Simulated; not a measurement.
# La4SnLiO8, PBE: a self-consistent calculation at fixed positions

Program: an electronic-structure code (development build), plane waves with its own PAW datasets. The cell is a known structure type with other elements put in, at an estimated volume. It was generated, and needn't be a real material.

## Input

Lengths are in Å, energies in eV and positions fractional. Keys for the starting density, mixing and convergence are left out.

```yaml
crystal:
  lattice:
    - [-5.307554, 0.0, 0.0]
    - [0.0, -5.306847, 0.0]
    - [0.0, 2.653423, 6.646899]
  atoms:
    - { symbol: La, position: [0.0, 0.3622, 0.7244] }
    - { symbol: La, position: [0.0, 0.6378, 0.2756] }
    - { symbol: La, position: [0.5, 0.8622, 0.7244] }
    - { symbol: La, position: [0.5, 0.1378, 0.2756] }
    - { symbol: Sn, position: [0.0, 0.0, 0.0] }
    - { symbol: Li, position: [0.5, 0.5, 0.0] }
    - { symbol: O, position: [0.752, 0.767, 0.0] }
    - { symbol: O, position: [0.248, 0.233, 0.0] }
    - { symbol: O, position: [0.752, 0.233, 0.0] }
    - { symbol: O, position: [0.248, 0.767, 0.0] }
    - { symbol: O, position: [0.0, 0.1808, 0.3616] }
    - { symbol: O, position: [0.0, 0.8192, 0.6384] }
    - { symbol: O, position: [0.5, 0.6808, 0.3616] }
    - { symbol: O, position: [0.5, 0.3192, 0.6384] }
kpoints:
  mp_grid: { grid: [4, 4, 3], shift: [0.0, 0.0, 0.5] }
magnetization:
  spin_polarized: false
scf:
  occupations: { method: fermi_dirac }
  lower_state_search: "off"
hamiltonian:
  pseudopotentials: { kind: paw }
  xc: pbe
basis:
  ecutwfc: 420
```

## Result

- Free energy: -35784.2269 eV per cell, -2556.0162 eV per atom (its zero depends on the PAW datasets)
- Energy extrapolated to zero smearing: -35784.1906 eV per cell
- Valence electrons: 109
- k-points at the start of the run: 21
- Spin: not polarised

Electrons near each atom are the smooth valence density's integral over a sphere (radii in Å: La 1.40, Sn 1.40, Li 1.40, O 0.95). The spheres may overlap, only waves up to 11 Å⁻¹ are summed, and the values aren't ionic charges.

| Atom | Electrons |
|---|---|
| La 1 | 8.24 |
| La 2 | 8.24 |
| La 3 | 8.26 |
| La 4 | 8.26 |
| Sn 5 | 14.37 |
| Li 6 | 3.89 |
| O 7 | 5.88 |
| O 8 | 5.88 |
| O 9 | 5.88 |
| O 10 | 5.88 |
| O 11 | 5.63 |
| O 12 | 5.63 |
| O 13 | 5.60 |
| O 14 | 5.60 |

Long-wave Fourier components of the smooth valence density, as its integral over the cell times exp(-iG·r), in electrons:

| h k l | d, Å | Re | Im |
|---|---|---|---|
| 0 0 1 | 6.647 | 17.2 | 0.00 |
| 1 0 0 | 5.308 | 8.92 | 0.00 |
| 0 1 0 | 4.929 | 10.8 | 0.00 |
| 0 1 -1 | 4.929 | 10.8 | 0.00 |
| 1 0 1 | 4.147 | 8.15 | 0.00 |
| 1 0 -1 | 4.147 | 8.15 | 0.00 |
| 1 1 0 | 3.612 | 6.06 | 0.00 |
| 1 1 -1 | 3.612 | 6.06 | 0.00 |
| 1 -1 0 | 3.612 | 6.06 | 0.00 |
| 1 -1 1 | 3.612 | 6.06 | 0.00 |
| 0 1 1 | 3.401 | 9.00 | 0.00 |
| 0 1 -2 | 3.401 | 9.00 | 0.00 |
| 0 0 2 | 3.323 | 8.85 | 0.00 |
| 1 1 1 | 2.864 | 5.46 | 0.00 |

This state isn't known to be the ground state.
